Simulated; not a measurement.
# Ag2O4Fe2, r2SCAN +U: a self-consistent calculation at fixed positions

Program: an electronic-structure code (development build), plane waves with its own PAW datasets. The cell matches entry 4331398 of the Crystallography Open Database, at 0.985 times its volume per atom.

## Input

Lengths are in Å, energies in eV and positions fractional. Keys for the starting density, mixing and convergence are left out.

```yaml
crystal:
  lattice:
    - [3.02376878, 1.74576854, 12.33081984]
    - [-1.51188439, 0.87288427, 6.16540992]
    - [0.0, -1.74577849, 6.16540992]
  atoms:
    - { symbol: Ag, position: [0.0, 0.0, 0.0] }
    - { symbol: Ag, position: [0.5, 0.0, 0.0] }
    - { symbol: O, position: [0.0556, 0.1112, 0.1112] }
    - { symbol: O, position: [0.5556, 0.1112, 0.1112] }
    - { symbol: O, position: [0.4444, 0.8888, 0.8888] }
    - { symbol: O, position: [0.9444, 0.8888, 0.8888] }
    - { symbol: Fe, position: [0.25, 0.5, 0.5] }
    - { symbol: Fe, position: [0.75, 0.5, 0.5] }
kpoints:
  mp_grid: { grid: [4, 7, 7], shift: [0.5, 0.0, 0.0] }
magnetization:
  spin_polarized: true
scf:
  occupations: { method: gaussian, width: 0.013 }
hamiltonian:
  pseudopotentials: { kind: paw }
  xc: r2scan
  hubbard:
    projectors: all-electron-ortho-atomic
    sites: [{ species: Fe, l: d, u_eff: 4.64 }]
basis:
  ecutwfc: 500
```

## Result

- Free energy: -26449.4470 eV per cell, -3306.1809 eV per atom (its zero depends on the PAW datasets)
- Energy extrapolated to zero smearing: -26449.4470 eV per cell
- Valence electrons: 94
- k-points at the start of the run: 98 (the crystal's symmetry wasn't imposed)
- Spin: collinear
- Total spin moment of the cell: about 10.0 μB

Electrons near each atom are the smooth valence density's integral over a sphere (radii in Å: Ag 1.40, O 0.95, Fe 1.40). The spheres may overlap, only waves up to 11 Å⁻¹ are summed, and the values aren't ionic charges. The spin moments are the program's own, from other spheres that don't overlap.

| Atom | Electrons | Spin moment, μB |
|---|---|---|
| Ag 1 | 18.18 | 0.03 |
| Ag 2 | 18.18 | 0.03 |
| O 3 | 5.78 | 0.27 |
| O 4 | 5.78 | 0.27 |
| O 5 | 5.78 | 0.27 |
| O 6 | 5.78 | 0.27 |
| Fe 7 | 15.71 | 4.07 |
| Fe 8 | 15.71 | 4.07 |

Long-wave Fourier components of the smooth valence density, as its integral over the cell times exp(-iG·r), in electrons:

| h k l | d, Å | Re | Im |
|---|---|---|---|
| 2 1 1 | 6.165 | -5.95 | 0.00 |
| 4 2 2 | 3.083 | 39.3 | 0.00 |
| 0 0 1 | 2.593 | 14.4 | 0.00 |
| 0 1 0 | 2.593 | 14.4 | 0.00 |
| 2 0 0 | 2.593 | 14.4 | 0.00 |
| 2 1 0 | 2.520 | 44.5 | 0.00 |
| 0 1 1 | 2.520 | 44.5 | 0.00 |
| 2 0 1 | 2.520 | 44.5 | 0.00 |
| 2 1 2 | 2.279 | 24.9 | 0.00 |
| 2 2 1 | 2.279 | 24.9 | 0.00 |
| 4 1 1 | 2.279 | 24.9 | 0.00 |
| 4 2 1 | 2.137 | -11.8 | 0.00 |
| 2 2 2 | 2.137 | -11.8 | 0.00 |
| 4 1 2 | 2.137 | -11.8 | 0.00 |

This state isn't known to be the ground state.
